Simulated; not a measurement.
# Yb4Si2Ge4, a composed functional +U: a self-consistent calculation at fixed positions

Program: an electronic-structure code (development build), plane waves with its own PAW datasets. The cell is a slab in vacuum. It was generated, and needn't be a real material.

## Input

Lengths are in Å, energies in eV and positions fractional. Keys for the starting density, mixing and convergence are left out.

```yaml
crystal:
  lattice:
    - [7.397931, 0.0, 0.0]
    - [0.072826, 8.25527, 0.0]
    - [0.0, 0.0, 20.47194887]
  atoms:
    - { symbol: Yb, position: [0.683566, 0.092145, 0.46389095] }
    - { symbol: Yb, position: [0.17826, 0.199124, 0.49930567] }
    - { symbol: Yb, position: [0.329544, 0.551925, 0.58479771] }
    - { symbol: Yb, position: [0.816095, 0.470507, 0.55354287] }
    - { symbol: Si, position: [0.005431, 0.839597, 0.5225636] }
    - { symbol: Si, position: [0.524308, 0.461937, 0.4265317] }
    - { symbol: Ge, position: [0.897304, 0.361311, 0.41520229] }
    - { symbol: Ge, position: [0.376783, 0.916236, 0.54751006] }
    - { symbol: Ge, position: [0.129264, 0.546708, 0.45974052] }
    - { symbol: Ge, position: [0.61629, 0.737098, 0.50285903] }
kpoints:
  mp_grid: { grid: [3, 2, 1], shift: [0.5, 0.0, 0.0] }
magnetization:
  spin_polarized: false
scf:
  occupations: { method: fermi_dirac }
hamiltonian:
  pseudopotentials: { kind: paw }
  xc: { exchange: { slater: 0.79, rpbe: 0.21 }, correlation: lda }
  hubbard:
    projectors: all-electron-ortho-atomic
    sites: [{ species: Yb, l: f, u_eff: 6.07 }]
efield:
  axis: 3
  dipole_correction: true
basis:
  ecutwfc: 420
```

## Result

- Free energy: -72712.7286 eV per cell, -7271.2729 eV per atom (its zero depends on the PAW datasets)
- Energy extrapolated to zero smearing: -72712.5871 eV per cell
- Valence electrons: 160
- k-points at the start of the run: 4
- Spin: not polarised

Electrons near each atom are the smooth valence density's integral over a sphere (radii in Å: Yb 1.40, Si 1.40, Ge 1.40). The spheres may overlap, only waves up to 11 Å⁻¹ are summed, and the values aren't ionic charges.

| Atom | Electrons |
|---|---|
| Yb 1 | 22.06 |
| Yb 2 | 22.10 |
| Yb 3 | 22.09 |
| Yb 4 | 22.12 |
| Si 5 | 2.81 |
| Si 6 | 2.77 |
| Ge 7 | 12.85 |
| Ge 8 | 12.82 |
| Ge 9 | 12.81 |
| Ge 10 | 12.87 |

Eigenvalues of the Hubbard occupation matrices (for one spin):

- Yb 1 4f: 0.99 0.99 1.00 1.00 1.00 1.00 1.00
- Yb 2 4f: 0.99 0.99 1.00 1.00 1.00 1.00 1.00
- Yb 3 4f: 1.00 1.00 1.00 1.00 1.00 1.00 1.00
- Yb 4 4f: 0.99 0.99 1.00 1.00 1.00 1.00 1.00

Long-wave Fourier components of the smooth valence density, as its integral over the cell times exp(-iG·r), in electrons:

| h k l | d, Å | Re | Im |
|---|---|---|---|
| 0 0 1 | 20.472 | -150 | 6.99 |
| 0 0 2 | 10.236 | 121 | -12.0 |
| 0 1 0 | 8.255 | -29.7 | -14.9 |
| 0 1 1 | 7.656 | 12.2 | 4.77 |
| 0 1 -1 | 7.656 | 36.6 | 23.6 |
| 1 0 0 | 7.398 | -0.52 | -0.54 |
| 1 0 1 | 6.957 | 12.2 | -9.08 |
| 1 0 -1 | 6.957 | -11.5 | 8.96 |
| 0 0 3 | 6.824 | -83.5 | 13.7 |
| 0 1 2 | 6.426 | 10.7 | 4.39 |
| 0 1 -2 | 6.426 | -31.5 | -29.1 |
| 1 0 2 | 5.996 | -19.8 | 16.7 |
| 1 0 -2 | 5.996 | 19.8 | -13.7 |
| 1 1 0 | 5.534 | -13.7 | -20.7 |

This state isn't known to be the ground state.
